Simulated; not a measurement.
# SbPr, r2SCAN: a self-consistent calculation at fixed positions

Program: an electronic-structure code (development build), plane waves with its own PAW datasets. The cell is a known structure type with other elements put in, then strained and with its atoms displaced. It was generated, and needn't be a real material.

## Input

Lengths are in Å, energies in eV and positions fractional. Keys for the starting density, mixing and convergence are left out.

```yaml
crystal:
  lattice:
    - [-0.039438, 3.140262, 3.174036]
    - [3.123191, -0.020129, 3.154727]
    - [3.159022, 3.156783, -0.05596]
  atoms:
    - { symbol: Sb, position: [0.987876, 0.00119, 0.025752] }
    - { symbol: Pr, position: [0.538677, 0.479987, 0.496562] }
kpoints:
  mp_grid: { grid: [5, 5, 5], shift: [0.5, 0.0, 0.5] }
magnetization:
  spin_polarized: false
scf:
  occupations: { method: cold, width: 0.1009 }
  lower_state_search: standard
hamiltonian:
  pseudopotentials: { kind: paw }
  xc: r2scan
basis:
  ecutwfc: 500
```

## Result

- Free energy: -13448.8602 eV per cell, -6724.4301 eV per atom (its zero depends on the PAW datasets)
- Energy extrapolated to zero smearing: -13448.8558 eV per cell
- Valence electrons: 28
- k-points at the start of the run: 63
- Spin: not polarised

Electrons near each atom are the smooth valence density's integral over a sphere (radii in Å: Sb 1.40, Pr 1.40). The spheres may overlap, only waves up to 11 Å⁻¹ are summed, and the values aren't ionic charges.

| Atom | Electrons |
|---|---|
| Sb 1 | 13.33 |
| Pr 2 | 10.37 |

Long-wave Fourier components of the smooth valence density, as the integral over the cell of the density times exp(-iG·r), in electrons:

| h k l | d, Å | Re | Im |
|---|---|---|---|
| 0 0 1 | 3.702 | 3.18 | -1.86 |
| 1 0 0 | 3.677 | 3.50 | 2.53 |
| 0 1 0 | 3.647 | 3.37 | -0.97 |
| 1 1 1 | 3.617 | 3.30 | -0.29 |
| 1 1 0 | 3.192 | 15.3 | -0.05 |
| 0 1 1 | 3.160 | 15.0 | -0.71 |
| 1 0 1 | 3.158 | 15.0 | -2.09 |
| 1 0 -1 | 2.273 | 9.84 | 0.69 |
| 0 1 -1 | 2.258 | 9.96 | 1.38 |
| 1 -1 0 | 2.236 | 9.65 | -0.64 |
| 1 1 2 | 2.232 | 9.65 | -1.90 |
| 2 1 1 | 2.232 | 9.70 | -1.21 |
| 1 2 1 | 2.219 | 9.76 | -0.56 |
| 1 1 -1 | 1.940 | 3.19 | 1.59 |

This state isn't known to be the ground state. Spin polarisation was switched off, and a magnetic state may lie much lower.
